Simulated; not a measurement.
# HoS2Rb, a composed functional: a self-consistent calculation at fixed positions

Program: an electronic-structure code (development build), plane waves with its own PAW datasets. The cell is a slab in vacuum. It was generated, and needn't be a real material.

## Input

Lengths are in Å, energies in eV and positions fractional. Keys for the starting density, mixing and convergence are left out.

```yaml
crystal:
  lattice:
    - [4.114347, 0.0, 0.0]
    - [2.050431, 3.554537, 0.0]
    - [0.0, 0.0, 16.759805]
  atoms:
    - { symbol: Ho, position: [0.301906, 0.255055, 0.298276] }
    - { symbol: S, position: [0.891389, 0.968417, 0.424253] }
    - { symbol: S, position: [0.605628, 0.516228, 0.235305] }
    - { symbol: Rb, position: [0.944796, 0.934609, 0.088769] }
kpoints:
  mp_grid: { grid: [5, 5, 1], shift: [0.0, 0.5, 0.0] }
magnetization:
  spin_polarized: false
scf:
  occupations: { method: fermi_dirac, width: 0.1046 }
  lower_state_search: "off"
hamiltonian:
  pseudopotentials: { kind: paw }
  xc: { exchange: b88, correlation: lda }
basis:
  ecutwfc: 420
```

## Result

- Free energy: -16596.9226 eV per cell, -4149.2306 eV per atom (its zero depends on the PAW datasets)
- Energy extrapolated to zero smearing: -16596.5527 eV per cell
- Valence electrons: 42
- k-points at the start of the run: 13
- Spin: not polarised

Electrons near each atom are the smooth valence density's integral over a sphere (radii in Å: Ho 1.40, S 1.32, Rb 1.40). The spheres may overlap, only waves up to 11 Å⁻¹ are summed, and the values aren't ionic charges.

| Atom | Electrons |
|---|---|
| Ho 1 | 19.06 |
| S 2 | 5.00 |
| S 3 | 5.62 |
| Rb 4 | 7.47 |

Long-wave Fourier components of the smooth valence density, as its integral over the cell times exp(-iG·r), in electrons:

| h k l | d, Å | Re | Im |
|---|---|---|---|
| 0 0 1 | 16.760 | -3.64 | -32.8 |
| 0 0 2 | 8.380 | -14.8 | 7.44 |
| 0 0 3 | 5.587 | 11.3 | 4.21 |
| 0 0 4 | 4.190 | 4.67 | -14.5 |
| 1 0 0 | 3.564 | -0.28 | -8.21 |
| 1 1 0 | 3.558 | -5.65 | 8.91 |
| 0 1 0 | 3.554 | 3.91 | -12.0 |
| 1 0 1 | 3.486 | -6.61 | 7.65 |
| 1 0 -1 | 3.486 | 12.3 | 0.37 |
| 1 1 1 | 3.481 | 11.2 | 6.76 |
| 1 1 -1 | 3.481 | -0.01 | -9.02 |
| 0 1 1 | 3.477 | -11.7 | 5.56 |
| 0 1 -1 | 3.477 | 13.3 | 5.60 |
| 0 0 5 | 3.352 | -15.2 | -7.41 |

This state isn't known to be the ground state.
